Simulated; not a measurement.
# Sb4Nb4Ir4, a composed functional: a self-consistent calculation at fixed positions

Program: an electronic-structure code (development build), plane waves with its own PAW datasets. The cell is a known structure type with other elements put in, then strained and with its atoms displaced. It was generated, and needn't be a real material.

## Input

Lengths are in Å, energies in eV and positions fractional. Keys for the starting density, mixing and convergence are left out.

```yaml
crystal:
  lattice:
    - [6.888799, -0.027293, 0.00426]
    - [-0.016151, 4.121882, -0.0067]
    - [0.004834, -0.012849, 7.862038]
  atoms:
    - { symbol: Sb, position: [0.715879, 0.268649, 0.383821] }
    - { symbol: Sb, position: [0.741197, 0.737601, 0.850743] }
    - { symbol: Sb, position: [0.234454, 0.237584, 0.137422] }
    - { symbol: Sb, position: [0.24682, 0.776273, 0.614111] }
    - { symbol: Nb, position: [0.98268, 0.248782, 0.696173] }
    - { symbol: Nb, position: [0.521027, 0.722715, 0.155605] }
    - { symbol: Nb, position: [0.456177, 0.26575, 0.807582] }
    - { symbol: Nb, position: [0.031484, 0.735947, 0.320295] }
    - { symbol: Ir, position: [0.365743, 0.241391, 0.444995] }
    - { symbol: Ir, position: [0.160327, 0.76676, 0.905074] }
    - { symbol: Ir, position: [0.848662, 0.243328, 0.048815] }
    - { symbol: Ir, position: [0.62339, 0.743351, 0.58155] }
kpoints:
  mp_grid: { grid: [3, 5, 3], shift: [0.5, 0.5, 0.0] }
magnetization:
  spin_polarized: false
scf:
  occupations: { method: fermi_dirac }
  lower_state_search: "off"
hamiltonian:
  pseudopotentials: { kind: paw }
  xc: { exchange: r2scan, correlation: pbe }
basis:
  ecutwfc: 500
```

## Result

- Free energy: -92033.7623 eV per cell, -7669.4802 eV per atom (its zero depends on the PAW datasets)
- Energy extrapolated to zero smearing: -92033.6138 eV per cell
- Valence electrons: 180
- k-points at the start of the run: 23
- Spin: not polarised

Electrons near each atom are the smooth valence density's integral over a sphere (radii in Å: Sb 1.40, Nb 1.40, Ir 1.40). The spheres may overlap, only waves up to 11 Å⁻¹ are summed, and the values aren't ionic charges.

| Atom | Electrons |
|---|---|
| Sb 1 | 13.45 |
| Sb 2 | 13.71 |
| Sb 3 | 13.44 |
| Sb 4 | 13.80 |
| Nb 5 | 11.21 |
| Nb 6 | 11.12 |
| Nb 7 | 11.21 |
| Nb 8 | 11.13 |
| Ir 9 | 16.32 |
| Ir 10 | 16.18 |
| Ir 11 | 15.97 |
| Ir 12 | 16.43 |

Long-wave Fourier components of the smooth valence density, as its integral over the cell times exp(-iG·r), in electrons:

| h k l | d, Å | Re | Im |
|---|---|---|---|
| 0 0 1 | 7.862 | -2.19 | 8.65 |
| 1 0 0 | 6.889 | -5.79 | -4.05 |
| 1 0 1 | 5.184 | 16.5 | 2.46 |
| 1 0 -1 | 5.178 | 17.4 | 2.15 |
| 0 1 0 | 4.122 | -0.62 | -0.21 |
| 0 0 2 | 3.931 | 6.50 | 0.35 |
| 0 1 -1 | 3.655 | 20.3 | -2.37 |
| 0 1 1 | 3.646 | -19.9 | 1.37 |
| 1 -1 0 | 3.549 | 1.44 | -4.98 |
| 1 1 0 | 3.525 | 4.09 | -6.29 |
| 2 0 0 | 3.444 | -19.1 | -6.36 |
| 1 0 2 | 3.416 | -12.8 | 4.92 |
| 1 0 -2 | 3.412 | 2.88 | -1.99 |
| 1 -1 1 | 3.239 | -2.54 | 8.51 |

This state isn't known to be the ground state.
